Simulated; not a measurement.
# Mg4O4, a composed functional: a self-consistent calculation at fixed positions

Program: an electronic-structure code (development build), plane waves with its own PAW datasets. The cell is disordered. It was generated, and needn't be a real material.

## Input

Lengths are in Å, energies in eV and positions fractional. Keys for the starting density, mixing and convergence are left out.

```yaml
crystal:
  lattice:
    - [4.751433, 0.643141, 0.687531]
    - [-0.144142, 4.190964, -0.173597]
    - [0.247296, 0.315252, 4.094535]
  atoms:
    - { symbol: Mg, position: [0.776816, 0.002101, 0.937088] }
    - { symbol: Mg, position: [0.361688, 0.026858, 0.531067] }
    - { symbol: Mg, position: [0.499763, 0.523568, 0.172296] }
    - { symbol: Mg, position: [0.844603, 0.507585, 0.570741] }
    - { symbol: O, position: [0.858603, 0.989081, 0.416904] }
    - { symbol: O, position: [0.052461, 0.238469, 0.157217] }
    - { symbol: O, position: [0.160708, 0.860555, 0.13435] }
    - { symbol: O, position: [0.237291, 0.566248, 0.694398] }
kpoints:
  mp_grid: { grid: [4, 4, 5], shift: [0.5, 0.5, 0.0] }
magnetization:
  spin_polarized: false
scf:
  occupations: { method: methfessel_paxton, width: 0.1339 }
  lower_state_search: "off"
hamiltonian:
  pseudopotentials: { kind: paw }
  xc: { exchange: slater, correlation: pbe }
basis:
  ecutwfc: 420
```

## Result

- Free energy: -9739.1591 eV per cell, -1217.3949 eV per atom (its zero depends on the PAW datasets)
- Energy extrapolated to zero smearing: -9739.1589 eV per cell
- Valence electrons: 64
- k-points at the start of the run: 40
- Spin: not polarised

Electrons near each atom are the smooth valence density's integral over a sphere (radii in Å: Mg 1.40, O 0.95). The spheres may overlap, only waves up to 11 Å⁻¹ are summed, and the values aren't ionic charges.

| Atom | Electrons |
|---|---|
| Mg 1 | 9.68 |
| Mg 2 | 9.28 |
| Mg 3 | 9.45 |
| Mg 4 | 9.59 |
| O 5 | 5.67 |
| O 6 | 5.59 |
| O 7 | 5.60 |
| O 8 | 5.53 |

Long-wave Fourier components of the smooth valence density, as its integral over the cell times exp(-iG·r), in electrons:

| h k l | d, Å | Re | Im |
|---|---|---|---|
| 1 0 0 | 4.717 | 3.78 | 1.41 |
| 0 1 0 | 4.178 | 3.78 | 1.48 |
| 0 0 1 | 4.022 | -3.86 | -4.56 |
| 1 0 1 | 3.434 | -2.37 | 3.17 |
| 1 1 0 | 3.274 | 6.05 | -1.22 |
| 1 -1 0 | 2.999 | 1.82 | 2.92 |
| 0 1 1 | 2.918 | 0.79 | -0.82 |
| 0 1 -1 | 2.877 | 3.93 | 1.10 |
| 1 0 -1 | 2.787 | 2.15 | 0.38 |
| 1 1 1 | 2.758 | 6.69 | -2.21 |
| 1 -1 1 | 2.559 | 9.01 | 2.12 |
| 1 1 -1 | 2.365 | 17.0 | 17.1 |
| 2 0 0 | 2.358 | -6.31 | 11.8 |
| 1 -1 -1 | 2.275 | 7.94 | 22.2 |

This state isn't known to be the ground state.
